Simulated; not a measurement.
# Sb4Sm4, PBE: a self-consistent calculation at fixed positions

Program: an electronic-structure code (development build), plane waves with its own PAW datasets. The cell is strained, with displaced atoms. It was generated, and needn't be a real material.

## Input

Lengths are in Å, energies in eV and positions fractional. Keys for the starting density, mixing and convergence are left out.

```yaml
crystal:
  lattice:
    - [-3.138135, 6.173779, 3.292221]
    - [3.32692, -2.911239, 6.421927]
    - [3.214129, 3.059599, 0.130575]
  atoms:
    - { symbol: Sb, position: [0.00196, 0.978689, 0.014935] }
    - { symbol: Sb, position: [0.010517, 0.498177, 0.502866] }
    - { symbol: Sb, position: [0.514383, 0.758456, 0.734858] }
    - { symbol: Sb, position: [0.523706, 0.250494, 0.254687] }
    - { symbol: Sm, position: [0.247225, 0.380792, 0.880385] }
    - { symbol: Sm, position: [0.234065, 0.867844, 0.390553] }
    - { symbol: Sm, position: [0.742516, 0.117595, 0.634052] }
    - { symbol: Sm, position: [0.768752, 0.647475, 0.111627] }
kpoints:
  mp_grid: { grid: [3, 3, 4], shift: [0.0, 0.0, 0.5] }
magnetization:
  spin_polarized: false
scf:
  occupations: { method: fermi_dirac }
  lower_state_search: "off"
hamiltonian:
  pseudopotentials: { kind: paw }
  xc: pbe
basis:
  ecutwfc: 420
```

## Result

- Free energy: -58906.0588 eV per cell, -7363.2574 eV per atom (its zero depends on the PAW datasets)
- Energy extrapolated to zero smearing: -58904.4046 eV per cell
- Valence electrons: 124
- k-points at the start of the run: 18
- Spin: not polarised

Electrons near each atom are the smooth valence density's integral over a sphere (radii in Å: Sb 1.40, Sm 1.40). The spheres may overlap, only waves up to 11 Å⁻¹ are summed, and the values aren't ionic charges.

| Atom | Electrons |
|---|---|
| Sb 1 | 13.32 |
| Sb 2 | 13.28 |
| Sb 3 | 13.25 |
| Sb 4 | 13.23 |
| Sm 5 | 13.64 |
| Sm 6 | 13.68 |
| Sm 7 | 13.69 |
| Sm 8 | 13.70 |

Long-wave Fourier components of the smooth valence density, as its integral over the cell times exp(-iG·r), in electrons:

| h k l | d, Å | Re | Im |
|---|---|---|---|
| 0 1 0 | 7.688 | 1.72 | 4.29 |
| 1 0 0 | 7.299 | 2.81 | 2.16 |
| 1 -1 0 | 5.735 | -1.28 | -0.56 |
| 1 1 0 | 4.941 | -1.43 | 6.97 |
| 0 0 1 | 4.245 | -0.84 | 0.78 |
| 1 0 1 | 4.227 | 2.08 | -0.78 |
| 0 1 1 | 3.909 | -0.56 | 0.31 |
| 0 2 0 | 3.844 | -2.47 | 4.69 |
| 1 1 1 | 3.748 | 0.50 | -1.41 |
| 1 -1 1 | 3.662 | 0.61 | -2.21 |
| 2 0 0 | 3.650 | 0.41 | -7.53 |
| 1 -2 0 | 3.630 | 0.24 | -7.35 |
| 0 1 -1 | 3.549 | 0.66 | 1.18 |
| 2 -1 0 | 3.504 | 2.09 | -2.19 |

This state isn't known to be the ground state.
